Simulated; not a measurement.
# Br4, r2SCAN: a self-consistent calculation at fixed positions

Program: an electronic-structure code (development build), plane waves with its own PAW datasets. The cell is strained, with displaced atoms. It was generated, and needn't be a real material.

## Input

Lengths are in Å, energies in eV and positions fractional. Keys for the starting density, mixing and convergence are left out.

```yaml
crystal:
  lattice:
    - [3.221572, 2.181765, 0.020936]
    - [3.273804, -2.258113, 0.020923]
    - [-0.05475, -2.4e-05, -8.476973]
  atoms:
    - { symbol: Br, position: [0.171773, 0.813626, 0.851195] }
    - { symbol: Br, position: [0.392922, 0.567181, 0.381514] }
    - { symbol: Br, position: [0.852006, 0.133612, 0.128261] }
    - { symbol: Br, position: [0.613209, 0.398271, 0.58854] }
kpoints:
  mp_grid: { grid: [5, 5, 2], shift: [0.0, 0.0, 0.0] }
magnetization:
  spin_polarized: false
scf:
  occupations: { method: fermi_dirac }
  lower_state_search: "off"
hamiltonian:
  pseudopotentials: { kind: paw }
  xc: r2scan
basis:
  ecutwfc: 500
```

## Result

- Free energy: -11169.3075 eV per cell, -2792.3269 eV per atom (its zero depends on the PAW datasets)
- Energy extrapolated to zero smearing: -11169.3045 eV per cell
- Valence electrons: 28
- k-points at the start of the run: 26
- Spin: not polarised

Electrons near each atom are the smooth valence density's integral over a sphere (radii in Å: Br 1.40). The spheres may overlap, only waves up to 11 Å⁻¹ are summed, and the values aren't ionic charges.

| Atom | Electrons |
|---|---|
| Br 1 | 5.87 |
| Br 2 | 6.47 |
| Br 3 | 5.87 |
| Br 4 | 6.47 |

Long-wave Fourier components of the smooth valence density, as its integral over the cell times exp(-iG·r), in electrons:

| h k l | d, Å | Re | Im |
|---|---|---|---|
| 0 0 1 | 8.476 | -1.67 | -0.40 |
| 0 0 2 | 4.238 | 0.78 | 0.24 |
| 0 1 0 | 3.705 | -2.40 | -0.03 |
| 1 0 0 | 3.625 | -1.68 | -0.19 |
| 0 1 -1 | 3.404 | 9.29 | 0.71 |
| 0 1 1 | 3.386 | 4.46 | 0.86 |
| 1 0 -1 | 3.342 | 4.48 | -0.46 |
| 1 0 1 | 3.324 | 7.98 | 0.05 |
| 1 1 0 | 3.247 | 12.2 | 1.11 |
| 1 1 -1 | 3.045 | -1.32 | 0.12 |
| 1 1 1 | 3.019 | -0.29 | -0.15 |
| 0 0 3 | 2.825 | -2.52 | -0.31 |
| 0 1 -2 | 2.800 | 4.73 | 0.03 |
| 0 1 2 | 2.780 | -7.82 | -2.38 |

This state isn't known to be the ground state.
